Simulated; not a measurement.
# YAs, PBE: a self-consistent calculation at fixed positions

Program: an electronic-structure code (development build), plane waves with its own PAW datasets. The cell is a known structure type with other elements put in, then strained and with its atoms displaced. It was generated, and needn't be a real material.

## Input

Lengths are in Å, energies in eV and positions fractional. Keys for the starting density, mixing and convergence are left out.

```yaml
crystal:
  lattice:
    - [-0.018422, 2.951795, 3.05093]
    - [3.056281, 0.020965, 3.011542]
    - [3.066528, 2.922654, 0.010719]
  atoms:
    - { symbol: "Y", position: [0.006995, 0.98593, 0.984294] }
    - { symbol: As, position: [0.474108, 0.481193, 0.500243] }
kpoints:
  mp_grid: { grid: [5, 5, 5], shift: [0.5, 0.0, 0.5] }
magnetization:
  spin_polarized: false
scf:
  occupations: { method: fermi_dirac }
  lower_state_search: "off"
hamiltonian:
  pseudopotentials: { kind: paw }
  xc: pbe
basis:
  ecutwfc: 420
```

## Result

- Free energy: -8707.8116 eV per cell, -4353.9058 eV per atom (its zero depends on the PAW datasets)
- Energy extrapolated to zero smearing: -8707.8090 eV per cell
- Valence electrons: 26
- k-points at the start of the run: 63
- Spin: not polarised

Electrons near each atom are the smooth valence density's integral over a sphere (radii in Å: Y 1.40, As 1.40). The spheres may overlap, only waves up to 11 Å⁻¹ are summed, and the values aren't ionic charges.

| Atom | Electrons |
|---|---|
| Y 1 | 8.75 |
| As 2 | 14.15 |

Long-wave Fourier components of the smooth valence density, as its integral over the cell times exp(-iG·r), in electrons:

| h k l | d, Å | Re | Im |
|---|---|---|---|
| 1 0 0 | 3.505 | -4.89 | -2.09 |
| 1 1 1 | 3.477 | -4.66 | -2.20 |
| 0 0 1 | 3.458 | -5.06 | 0.62 |
| 0 1 0 | 3.444 | -4.97 | -0.77 |
| 0 1 1 | 3.071 | 15.5 | 2.19 |
| 1 1 0 | 3.026 | 15.0 | 3.06 |
| 1 0 1 | 2.926 | 14.8 | 1.87 |
| 1 0 -1 | 2.165 | 10.9 | 0.79 |
| 1 2 1 | 2.145 | 10.2 | 3.70 |
| 2 1 1 | 2.121 | 9.97 | 3.53 |
| 1 -1 0 | 2.121 | 10.7 | -0.08 |
| 1 1 2 | 2.116 | 10.3 | 2.82 |
| 0 1 -1 | 2.086 | 10.4 | 0.85 |
| 1 -1 -1 | 1.850 | -4.13 | -0.87 |

This state isn't known to be the ground state.
